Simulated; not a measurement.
# Pt8Y6, r2SCAN: a self-consistent calculation at fixed positions

Program: an electronic-structure code (development build), plane waves with its own PAW datasets. The cell is a known structure type with other elements put in, then strained and with its atoms displaced. It was generated, and needn't be a real material.

## Input

Lengths are in Å, energies in eV and positions fractional. Keys for the starting density, mixing and convergence are left out.

```yaml
crystal:
  lattice:
    - [6.651578, 3.779721, 1.985754]
    - [-6.72336, 3.972811, 1.849416]
    - [0.13133, -7.756948, 1.926362]
  atoms:
    - { symbol: Pt, position: [0.988626, 0.999725, 0.002443] }
    - { symbol: Pt, position: [0.574352, 0.277137, 0.095972] }
    - { symbol: Pt, position: [0.064237, 0.574025, 0.248279] }
    - { symbol: Pt, position: [0.23522, 0.064974, 0.552776] }
    - { symbol: Pt, position: [0.439187, 0.750531, 0.910058] }
    - { symbol: Pt, position: [0.918622, 0.414053, 0.739699] }
    - { symbol: Pt, position: [0.803882, 0.959788, 0.456579] }
    - { symbol: "Y", position: [0.275973, 0.416055, 0.044214] }
    - { symbol: "Y", position: [0.012885, 0.27919, 0.406356] }
    - { symbol: "Y", position: [0.402093, 0.023697, 0.259282] }
    - { symbol: "Y", position: [0.72104, 0.590014, 0.964727] }
    - { symbol: "Y", position: [0.985983, 0.721081, 0.611658] }
    - { symbol: "Y", position: [0.584849, 0.993223, 0.718293] }
    - { symbol: Pt, position: [0.543462, 0.519309, 0.51649] }
kpoints:
  mp_grid: { grid: [4, 4, 4], shift: [0.0, 0.5, 0.0] }
magnetization:
  spin_polarized: false
scf:
  occupations: { method: fermi_dirac }
  lower_state_search: "off"
hamiltonian:
  pseudopotentials: { kind: paw }
  xc: r2scan
basis:
  ecutwfc: 500
```

## Result

- Free energy: -123469.9494 eV per cell, -8819.2821 eV per atom (its zero depends on the PAW datasets)
- Energy extrapolated to zero smearing: -123469.8528 eV per cell
- Valence electrons: 210
- k-points at the start of the run: 32
- Spin: not polarised

Electrons near each atom are the smooth valence density's integral over a sphere (radii in Å: Pt 1.40, Y 1.40). The spheres may overlap, only waves up to 11 Å⁻¹ are summed, and the values aren't ionic charges.

| Atom | Electrons |
|---|---|
| Pt 1 | 17.06 |
| Pt 2 | 17.05 |
| Pt 3 | 17.07 |
| Pt 4 | 17.04 |
| Pt 5 | 17.02 |
| Pt 6 | 17.09 |
| Pt 7 | 17.04 |
| Y 8 | 8.83 |
| Y 9 | 8.94 |
| Y 10 | 8.86 |
| Y 11 | 8.88 |
| Y 12 | 8.94 |
| Y 13 | 8.84 |
| Pt 14 | 17.00 |

Long-wave Fourier components of the smooth valence density, as the integral over the cell of the density times exp(-iG·r), in electrons:

| h k l | d, Å | Re | Im |
|---|---|---|---|
| 0 1 -1 | 6.792 | 0.79 | 1.24 |
| 1 -1 0 | 6.684 | 1.77 | -4.13 |
| 1 0 -1 | 6.625 | -2.71 | 0.03 |
| 1 0 0 | 5.181 | 6.24 | 6.47 |
| 0 0 1 | 5.164 | -3.75 | 1.81 |
| 0 1 0 | 5.134 | -1.10 | -1.76 |
| 1 -1 1 | 4.150 | -14.6 | 2.44 |
| 1 1 -1 | 4.090 | -17.6 | 4.87 |
| 1 -1 -1 | 4.026 | -2.94 | 2.69 |
| 1 -2 1 | 3.913 | 29.7 | -1.35 |
| 1 1 -2 | 3.877 | 24.9 | -4.71 |
| 2 -1 -1 | 3.816 | 22.7 | -4.79 |
| 0 1 -2 | 3.527 | 38.3 | -2.30 |
| 2 -1 0 | 3.507 | -10.7 | 9.21 |

This state isn't known to be the ground state.
